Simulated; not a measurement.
# Er3Ge2NiAl3, PBE: a self-consistent calculation at fixed positions

Program: an electronic-structure code (development build), plane waves with its own PAW datasets. The cell is strained, with displaced atoms. It was generated, and needn't be a real material.

## Input

Lengths are in Å, energies in eV and positions fractional. Keys for the starting density, mixing and convergence are left out.

```yaml
crystal:
  lattice:
    - [6.93076, 0.072511, -0.033148]
    - [-3.402584, 6.140193, -0.130613]
    - [-0.020114, -0.103128, 4.261191]
  atoms:
    - { symbol: Er, position: [0.94131, 0.425139, 0.447203] }
    - { symbol: Er, position: [0.367238, 0.970945, 0.530729] }
    - { symbol: Er, position: [0.576257, 0.592219, 0.506278] }
    - { symbol: Ge, position: [0.696637, 0.319053, 0.011717] }
    - { symbol: Ge, position: [0.317299, 0.642875, 0.00623] }
    - { symbol: Ni, position: [0.998841, 0.004339, 0.474485] }
    - { symbol: Al, position: [0.749339, 0.003988, 0.027964] }
    - { symbol: Al, position: [0.228244, 0.200042, 0.009343] }
    - { symbol: Al, position: [0.051261, 0.737806, 0.008275] }
kpoints:
  mp_grid: { grid: [3, 3, 4], shift: [0.5, 0.0, 0.0] }
magnetization:
  spin_polarized: false
scf:
  occupations: { method: fermi_dirac }
  lower_state_search: "off"
hamiltonian:
  pseudopotentials: { kind: paw }
  xc: pbe
basis:
  ecutwfc: 420
```

## Result

- Free energy: -52303.2055 eV per cell, -5811.4673 eV per atom (its zero depends on the PAW datasets)
- Energy extrapolated to zero smearing: -52302.3851 eV per cell
- Valence electrons: 121
- k-points at the start of the run: 19
- Spin: not polarised

Electrons near each atom are the smooth valence density's integral over a sphere (radii in Å: Er 1.40, Ge 1.40, Ni 1.38, Al 1.40). The spheres may overlap, only waves up to 11 Å⁻¹ are summed, and the values aren't ionic charges.

| Atom | Electrons |
|---|---|
| Er 1 | 20.27 |
| Er 2 | 20.12 |
| Er 3 | 19.98 |
| Ge 4 | 13.34 |
| Ge 5 | 13.22 |
| Ni 6 | 17.52 |
| Al 7 | 2.06 |
| Al 8 | 1.98 |
| Al 9 | 2.32 |

Long-wave Fourier components of the smooth valence density, as its integral over the cell times exp(-iG·r), in electrons:

| h k l | d, Å | Re | Im |
|---|---|---|---|
| 0 1 0 | 6.170 | -8.43 | 3.38 |
| 1 0 0 | 6.095 | -2.50 | 1.45 |
| 1 -1 0 | 5.990 | -12.5 | -5.09 |
| 0 0 1 | 4.257 | -39.6 | -5.87 |
| 0 1 -1 | 3.585 | -9.28 | -11.0 |
| 1 1 0 | 3.569 | 23.8 | -37.0 |
| 1 0 -1 | 3.543 | -15.1 | 8.27 |
| 1 -2 0 | 3.506 | 21.3 | -28.8 |
| 1 -1 1 | 3.496 | -12.4 | 9.60 |
| 2 -1 0 | 3.465 | 4.26 | 12.3 |
| 1 -1 -1 | 3.445 | -17.0 | 6.00 |
| 1 0 1 | 3.440 | -6.30 | -10.6 |
| 0 1 1 | 3.428 | -16.6 | -0.34 |
| 0 2 0 | 3.085 | 33.2 | 0.37 |

This state isn't known to be the ground state.
